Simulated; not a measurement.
# PdH3Eu, PBE0: a self-consistent calculation at fixed positions

Program: an electronic-structure code (development build), plane waves with its own PAW datasets. The cell matches entry 4343724 of the Crystallography Open Database, at 1.006 times its volume per atom.

## Input

Lengths are in Å, energies in eV and positions fractional. Keys for the starting density, mixing and convergence are left out.

```yaml
crystal:
  lattice:
    - [3.807076, 0.0, 0.0]
    - [0.0, 3.807076, 0.0]
    - [0.0, 0.0, 3.807076]
  atoms:
    - { symbol: Pd, position: [0.0, 0.0, 0.0] }
    - { symbol: H, position: [0.5, 0.0, 0.0] }
    - { symbol: H, position: [0.0, 0.5, 0.0] }
    - { symbol: H, position: [0.0, 0.0, 0.5] }
    - { symbol: Eu, position: [0.5, 0.5, 0.5] }
kpoints:
  mp_grid: { grid: [3, 3, 3], shift: [0, 0, 0] }
magnetization:
  spin_polarized: false
scf:
  occupations: { method: fermi_dirac }
hamiltonian:
  pseudopotentials: { kind: paw }
  xc: pbe0
basis:
  ecutwfc: 420
```

## Result

The hybrid ran on the mesh above. Its free energy and density were then corrected to a 5×5×5 mesh, by adding the change that a PBE run showed between the two meshes.

- Free energy: -15783.9922 eV per cell, -3156.7984 eV per atom (its zero depends on the PAW datasets)
- Valence electrons: 38
- Spin: not polarised

Electrons near each atom are the smooth valence density's integral over a sphere (radii in Å: Pd 1.40, H 0.66, Eu 1.40). The spheres may overlap, only waves up to 11 Å⁻¹ are summed, and the values aren't ionic charges.

| Atom | Electrons |
|---|---|
| Pd 1 | 17.55 |
| H 2 | 0.62 |
| H 3 | 0.62 |
| H 4 | 0.62 |
| Eu 5 | 14.56 |

Long-wave Fourier components of the smooth valence density, as its integral over the cell times exp(-iG·r), in electrons:

| h k l | d, Å | Re | Im |
|---|---|---|---|
| 0 0 1 | 3.807 | 3.03 | 0.00 |
| 0 1 0 | 3.807 | 3.02 | 0.00 |
| 1 0 0 | 3.807 | 3.02 | 0.00 |
| 0 1 1 | 2.692 | 18.5 | 0.00 |
| 0 1 -1 | 2.692 | 18.5 | 0.00 |
| 1 0 1 | 2.692 | 18.5 | 0.00 |
| 1 0 -1 | 2.692 | 18.5 | 0.00 |
| 1 1 0 | 2.692 | 18.6 | 0.00 |
| 1 -1 0 | 2.692 | 18.6 | 0.00 |
| 1 1 1 | 2.198 | 0.31 | 0.00 |
| 1 1 -1 | 2.198 | 0.31 | 0.00 |
| 1 -1 1 | 2.198 | 0.31 | 0.00 |
| 1 -1 -1 | 2.198 | 0.31 | 0.00 |
| 0 0 2 | 1.903 | 13.3 | 0.00 |

A later search on this cell and these settings reached a lower state, so the state above isn't the ground state.
